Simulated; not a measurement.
# Se10Ti10, r2SCAN: a self-consistent calculation at fixed positions

Program: an electronic-structure code (development build), plane waves with its own PAW datasets. The cell is a slab in vacuum. It was generated, and needn't be a real material.

## Input

Lengths are in Å, energies in eV and positions fractional. Keys for the starting density, mixing and convergence are left out.

```yaml
crystal:
  lattice:
    - [6.983496, 0.0, 0.0]
    - [0.940798, 3.367636, 0.0]
    - [0.0, 0.0, 20.845202]
  atoms:
    - { symbol: Se, position: [0.171515, 0.278455, 0.090234] }
    - { symbol: Se, position: [0.383324, 0.702739, 0.219249] }
    - { symbol: Se, position: [0.620947, 0.135754, 0.347729] }
    - { symbol: Se, position: [0.832406, 0.546539, 0.477694] }
    - { symbol: Se, position: [0.070454, 0.940371, 0.604284] }
    - { symbol: Se, position: [0.553931, 0.099264, 0.026104] }
    - { symbol: Se, position: [0.772569, 0.499712, 0.155583] }
    - { symbol: Se, position: [0.003382, 0.905946, 0.287011] }
    - { symbol: Se, position: [0.223958, 0.317178, 0.409346] }
    - { symbol: Se, position: [0.469537, 0.750767, 0.54161] }
    - { symbol: Ti, position: [0.431381, 0.674485, 0.102844], spin: 1.0 }
    - { symbol: Ti, position: [0.667919, 0.054275, 0.232866], spin: 1.0 }
    - { symbol: Ti, position: [0.888197, 0.492597, 0.362799], spin: -1.0 }
    - { symbol: Ti, position: [0.114426, 0.896027, 0.49038], spin: -1.0 }
    - { symbol: Ti, position: [0.339348, 0.311169, 0.613974], spin: 1.0 }
    - { symbol: Ti, position: [0.887257, 0.929466, 0.081964], spin: -1.0 }
    - { symbol: Ti, position: [0.117312, 0.358652, 0.207679], spin: 1.0 }
    - { symbol: Ti, position: [0.34516, 0.773548, 0.339939], spin: -1.0 }
    - { symbol: Ti, position: [0.577444, 0.181749, 0.46958], spin: 1.0 }
    - { symbol: Ti, position: [0.800725, 0.596467, 0.594886], spin: 1.0 }
kpoints:
  mp_grid: { grid: [3, 5, 1], shift: [0.5, 0.0, 0.0] }
magnetization:
  spin_polarized: true
scf:
  occupations: { method: fermi_dirac }
hamiltonian:
  pseudopotentials: { kind: paw }
  xc: r2scan
basis:
  ecutwfc: 500
```

## Result

- Free energy: -79838.0279 eV per cell, -3991.9014 eV per atom (its zero depends on the PAW datasets)
- Energy extrapolated to zero smearing: -79837.7624 eV per cell
- Valence electrons: 280
- k-points at the start of the run: 8
- Spin: collinear

Electrons near each atom are the smooth valence density's integral over a sphere (radii in Å: Se 1.40, Ti 1.40). The spheres may overlap, only waves up to 11 Å⁻¹ are summed, and the values aren't ionic charges. The spin moments are the program's own, from other spheres that don't overlap.

| Atom | Electrons | Spin moment, μB |
|---|---|---|
| Se 1 | 15.43 | 0.01 |
| Se 2 | 15.53 | -0.01 |
| Se 3 | 15.56 | -0.01 |
| Se 4 | 15.64 | 0.01 |
| Se 5 | 15.47 | 0.00 |
| Se 6 | 15.18 | 0.02 |
| Se 7 | 15.60 | 0.01 |
| Se 8 | 15.58 | -0.01 |
| Se 9 | 15.61 | 0.00 |
| Se 10 | 15.66 | -0.01 |
| Ti 11 | 11.22 | 0.00 |
| Ti 12 | 11.21 | 0.16 |
| Ti 13 | 11.32 | 0.23 |
| Ti 14 | 11.17 | -0.40 |
| Ti 15 | 10.96 | 1.06 |
| Ti 16 | 11.03 | -0.80 |
| Ti 17 | 11.22 | 0.39 |
| Ti 18 | 11.27 | 0.26 |
| Ti 19 | 11.30 | -0.24 |
| Ti 20 | 10.94 | -0.83 |

Long-wave Fourier components of the smooth valence density, as its integral over the cell times exp(-iG·r), in electrons:

| h k l | d, Å | Re | Im |
|---|---|---|---|
| 0 0 1 | 20.845 | -60.8 | -109 |
| 0 0 2 | 10.423 | 29.9 | -45.5 |
| 0 0 3 | 6.948 | -10.2 | 0.19 |
| 1 0 0 | 6.726 | -3.86 | -2.53 |
| 1 0 1 | 6.401 | -6.11 | 5.70 |
| 1 0 -1 | 6.401 | -14.5 | 2.22 |
| 1 0 2 | 5.651 | -17.1 | 1.54 |
| 1 0 -2 | 5.651 | -3.72 | 6.31 |
| 0 0 4 | 5.211 | -17.7 | -32.8 |
| 1 0 3 | 4.833 | 0.18 | -4.85 |
| 1 0 -3 | 4.833 | -5.35 | -6.75 |
| 0 0 5 | 4.169 | 9.38 | -10.8 |
| 1 0 4 | 4.120 | -17.5 | 14.5 |
| 1 0 -4 | 4.120 | -15.0 | 9.12 |

This state isn't known to be the ground state.
